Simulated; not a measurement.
# Mn2O6Ag2, r2SCAN: a self-consistent calculation at fixed positions

Program: an electronic-structure code (development build), plane waves with its own PAW datasets. The cell is a slab in vacuum. It was generated, and needn't be a real material.

## Input

Lengths are in Å, energies in eV and positions fractional. Keys for the starting density, mixing and convergence are left out.

```yaml
crystal:
  lattice:
    - [5.223561, 0.0, 0.0]
    - [-2.586427, 4.594843, 0.0]
    - [0.0, 0.0, 16.694409]
  atoms:
    - { symbol: Mn, position: [0.060723, 0.96524, 0.036045] }
    - { symbol: Mn, position: [0.64102, 0.289856, 0.149872] }
    - { symbol: O, position: [0.978039, 0.415682, 0.230209] }
    - { symbol: O, position: [0.891595, 0.62317, 0.094562] }
    - { symbol: O, position: [0.419712, 0.436444, 0.202333] }
    - { symbol: O, position: [0.449861, 0.959576, 0.205067] }
    - { symbol: O, position: [0.397105, 0.187911, 0.077782] }
    - { symbol: O, position: [0.870157, 0.063014, 0.109331] }
    - { symbol: Ag, position: [0.347197, 0.600499, 0.096765] }
    - { symbol: Ag, position: [0.050265, 0.947709, 0.209387] }
kpoints:
  mp_grid: { grid: [4, 4, 1], shift: [0.0, 0.5, 0.0] }
magnetization:
  spin_polarized: false
scf:
  occupations: { method: fermi_dirac }
  lower_state_search: "off"
hamiltonian:
  pseudopotentials: { kind: paw }
  xc: r2scan
basis:
  ecutwfc: 500
```

## Result

- Free energy: -26411.5074 eV per cell, -2641.1507 eV per atom (its zero depends on the PAW datasets)
- Energy extrapolated to zero smearing: -26411.3002 eV per cell
- Valence electrons: 104
- k-points at the start of the run: 8
- Spin: not polarised

Electrons near each atom are the smooth valence density's integral over a sphere (radii in Å: Mn 1.40, O 0.95, Ag 1.40). The spheres may overlap, only waves up to 11 Å⁻¹ are summed, and the values aren't ionic charges.

| Atom | Electrons |
|---|---|
| Mn 1 | 15.56 |
| Mn 2 | 16.54 |
| O 3 | 5.37 |
| O 4 | 5.68 |
| O 5 | 5.52 |
| O 6 | 5.57 |
| O 7 | 5.89 |
| O 8 | 5.64 |
| Ag 9 | 17.98 |
| Ag 10 | 17.97 |

Long-wave Fourier components of the smooth valence density, as its integral over the cell times exp(-iG·r), in electrons:

| h k l | d, Å | Re | Im |
|---|---|---|---|
| 0 0 1 | 16.694 | 61.9 | -71.4 |
| 0 0 2 | 8.347 | -9.94 | -68.7 |
| 0 0 3 | 5.565 | -31.5 | -20.1 |
| 0 1 0 | 4.595 | 9.83 | -1.74 |
| 1 0 0 | 4.552 | 8.59 | -12.1 |
| 1 -1 0 | 4.530 | 12.6 | -13.7 |
| 0 1 1 | 4.430 | 1.38 | -3.84 |
| 0 1 -1 | 4.430 | 8.92 | 5.77 |
| 1 0 1 | 4.392 | -2.37 | -12.6 |
| 1 0 -1 | 4.392 | 9.07 | -4.60 |
| 1 -1 1 | 4.372 | 0.47 | -11.5 |
| 1 -1 -1 | 4.372 | 19.5 | -2.20 |
| 0 0 4 | 4.174 | -7.75 | 1.84 |
| 0 1 2 | 4.025 | -3.14 | 6.28 |

This state isn't known to be the ground state.
